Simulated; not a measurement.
# S2Cu2Ce2Ru2Ga4H4Sr2, PBE: a self-consistent calculation at fixed positions

Program: an electronic-structure code (development build), plane waves with its own PAW datasets. The cell is a stack of two films. It was generated, and needn't be a real material.

## Input

Lengths are in Å, energies in eV and positions fractional. Keys for the starting density, mixing and convergence are left out.

```yaml
crystal:
  lattice:
    - [4.223606, 0.03066, -0.006471]
    - [-0.031774, -4.399976, 0.097123]
    - [-0.025743, -0.372839, 16.042339]
  atoms:
    - { symbol: S, position: [0.9842, 0.774033, 0.195569] }
    - { symbol: S, position: [0.494561, 0.260713, 0.043296] }
    - { symbol: Cu, position: [0.472195, 0.784082, 0.12548] }
    - { symbol: Cu, position: [0.974618, 0.268334, 0.114003] }
    - { symbol: Ce, position: [0.981927, 0.774439, 0.407419] }
    - { symbol: Ce, position: [0.462805, 0.259367, 0.27149] }
    - { symbol: Ru, position: [0.485401, 0.793825, 0.341276] }
    - { symbol: Ru, position: [0.98385, 0.273259, 0.342852] }
    - { symbol: Ga, position: [0.571641, 0.581815, 0.524261] }
    - { symbol: Ga, position: [0.066859, 0.607602, 0.777917] }
    - { symbol: Ga, position: [0.061624, 0.663825, 0.602461] }
    - { symbol: Ga, position: [0.592259, 0.629255, 0.862208] }
    - { symbol: H, position: [0.565937, 0.225027, 0.516947] }
    - { symbol: H, position: [0.08303, 0.234573, 0.77378] }
    - { symbol: H, position: [0.062161, 0.012635, 0.607913] }
    - { symbol: H, position: [0.561953, 0.022235, 0.855803] }
    - { symbol: Sr, position: [0.555615, 0.137449, 0.686234] }
    - { symbol: Sr, position: [0.082435, 0.105824, 0.948438] }
kpoints:
  mp_grid: { grid: [4, 4, 2], shift: [0.5, 0.5, 0.0] }
magnetization:
  spin_polarized: false
scf:
  occupations: { method: fermi_dirac }
  lower_state_search: "off"
hamiltonian:
  pseudopotentials: { kind: paw }
  xc: pbe
basis:
  ecutwfc: 420
```

## Result

- Free energy: -62246.0667 eV per cell, -3458.1148 eV per atom (its zero depends on the PAW datasets)
- Energy extrapolated to zero smearing: -62245.9255 eV per cell
- Valence electrons: 182
- k-points at the start of the run: 16
- Spin: not polarised

Electrons near each atom are the smooth valence density's integral over a sphere (radii in Å: S 1.32, Cu 1.40, Ce 1.40, Ru 1.40, Ga 1.40, H 0.66, Sr 1.40). The spheres may overlap, only waves up to 11 Å⁻¹ are summed, and the values aren't ionic charges.

| Atom | Electrons |
|---|---|
| S 1 | 5.36 |
| S 2 | 5.49 |
| Cu 3 | 18.52 |
| Cu 4 | 18.54 |
| Ce 5 | 10.35 |
| Ce 6 | 10.24 |
| Ru 7 | 16.12 |
| Ru 8 | 16.04 |
| Ga 9 | 12.40 |
| Ga 10 | 12.22 |
| Ga 11 | 12.35 |
| Ga 12 | 12.16 |
| H 13 | 0.67 |
| H 14 | 0.68 |
| H 15 | 0.72 |
| H 16 | 0.65 |
| Sr 17 | 8.03 |
| Sr 18 | 8.19 |

Long-wave Fourier components of the smooth valence density, as its integral over the cell times exp(-iG·r), in electrons:

| h k l | d, Å | Re | Im |
|---|---|---|---|
| 0 0 1 | 16.030 | -1.38 | -30.4 |
| 0 0 2 | 8.015 | -12.4 | -2.92 |
| 0 0 3 | 5.343 | -3.07 | -16.7 |
| 0 1 0 | 4.396 | -15.1 | 17.3 |
| 0 1 1 | 4.290 | -2.45 | -30.9 |
| 1 0 0 | 4.223 | 0.70 | 0.27 |
| 0 1 -1 | 4.191 | 21.5 | -0.64 |
| 1 0 -1 | 4.087 | -1.65 | -7.86 |
| 1 0 1 | 4.081 | -2.04 | 2.55 |
| 0 0 4 | 4.008 | -45.2 | -31.3 |
| 0 1 2 | 3.930 | -5.20 | -0.74 |
| 0 1 -2 | 3.783 | 2.85 | 2.20 |
| 1 0 -2 | 3.740 | 2.49 | 6.41 |
| 1 0 2 | 3.732 | -5.82 | 3.00 |

This state isn't known to be the ground state.
